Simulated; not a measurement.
# In4Ce2Li2, a composed functional: a self-consistent calculation at fixed positions

Program: an electronic-structure code (development build), plane waves with its own PAW datasets. The cell is a known structure type with other elements put in, then strained and with its atoms displaced. It was generated, and needn't be a real material.

## Input

Lengths are in Å, energies in eV and positions fractional. Keys for the starting density, mixing and convergence are left out.

```yaml
crystal:
  lattice:
    - [4.325132, 0.069818, 0.050308]
    - [2.020668, -9.314991, 0.066006]
    - [-0.051203, 0.020458, -4.352948]
  atoms:
    - { symbol: In, position: [0.444782, 0.077232, 0.738898] }
    - { symbol: In, position: [0.513179, 0.918334, 0.261881] }
    - { symbol: Ce, position: [0.085607, 0.810437, 0.770494] }
    - { symbol: Ce, position: [0.918824, 0.202715, 0.186178] }
    - { symbol: In, position: [0.749114, 0.48805, 0.734281] }
    - { symbol: In, position: [0.234357, 0.488375, 0.268625] }
    - { symbol: Li, position: [0.311705, 0.368585, 0.769831] }
    - { symbol: Li, position: [0.65421, 0.628376, 0.234632] }
kpoints:
  mp_grid: { grid: [4, 2, 4], shift: [0.5, 0.0, 0.0] }
magnetization:
  spin_polarized: false
scf:
  occupations: { method: fermi_dirac }
  lower_state_search: "off"
hamiltonian:
  pseudopotentials: { kind: paw }
  xc: { exchange: { pbe: 0.79, slater: 0.21 }, correlation: pbesol }
basis:
  ecutwfc: 420
```

## Result

- Free energy: -35743.4111 eV per cell, -4467.9264 eV per atom (its zero depends on the PAW datasets)
- Energy extrapolated to zero smearing: -35743.1544 eV per cell
- Valence electrons: 82
- k-points at the start of the run: 16
- Spin: not polarised

Electrons near each atom are the smooth valence density's integral over a sphere (radii in Å: In 1.40, Ce 1.40, Li 1.40). The spheres may overlap, only waves up to 11 Å⁻¹ are summed, and the values aren't ionic charges.

| Atom | Electrons |
|---|---|
| In 1 | 11.78 |
| In 2 | 11.78 |
| Ce 3 | 9.28 |
| Ce 4 | 9.30 |
| In 5 | 11.66 |
| In 6 | 11.66 |
| Li 7 | 3.36 |
| Li 8 | 3.15 |

Long-wave Fourier components of the smooth valence density, as its integral over the cell times exp(-iG·r), in electrons:

| h k l | d, Å | Re | Im |
|---|---|---|---|
| 0 1 0 | 9.346 | 0.37 | -1.85 |
| 0 2 0 | 4.673 | 18.7 | 4.33 |
| 0 0 1 | 4.352 | 0.79 | 0.54 |
| 1 0 0 | 4.241 | -7.64 | -2.88 |
| 1 1 0 | 4.183 | -9.84 | -3.59 |
| 0 1 -1 | 3.960 | 1.34 | -2.46 |
| 0 1 1 | 3.931 | 1.81 | -0.84 |
| 1 -1 0 | 3.605 | -12.0 | -1.20 |
| 1 2 0 | 3.500 | -11.6 | -0.92 |
| 0 2 -1 | 3.200 | -8.00 | -1.44 |
| 0 2 1 | 3.170 | -0.88 | -0.34 |
| 0 3 0 | 3.115 | -19.2 | -2.26 |
| 1 0 -1 | 3.070 | 7.17 | 0.57 |
| 1 1 -1 | 3.054 | 1.18 | -2.28 |

This state isn't known to be the ground state.
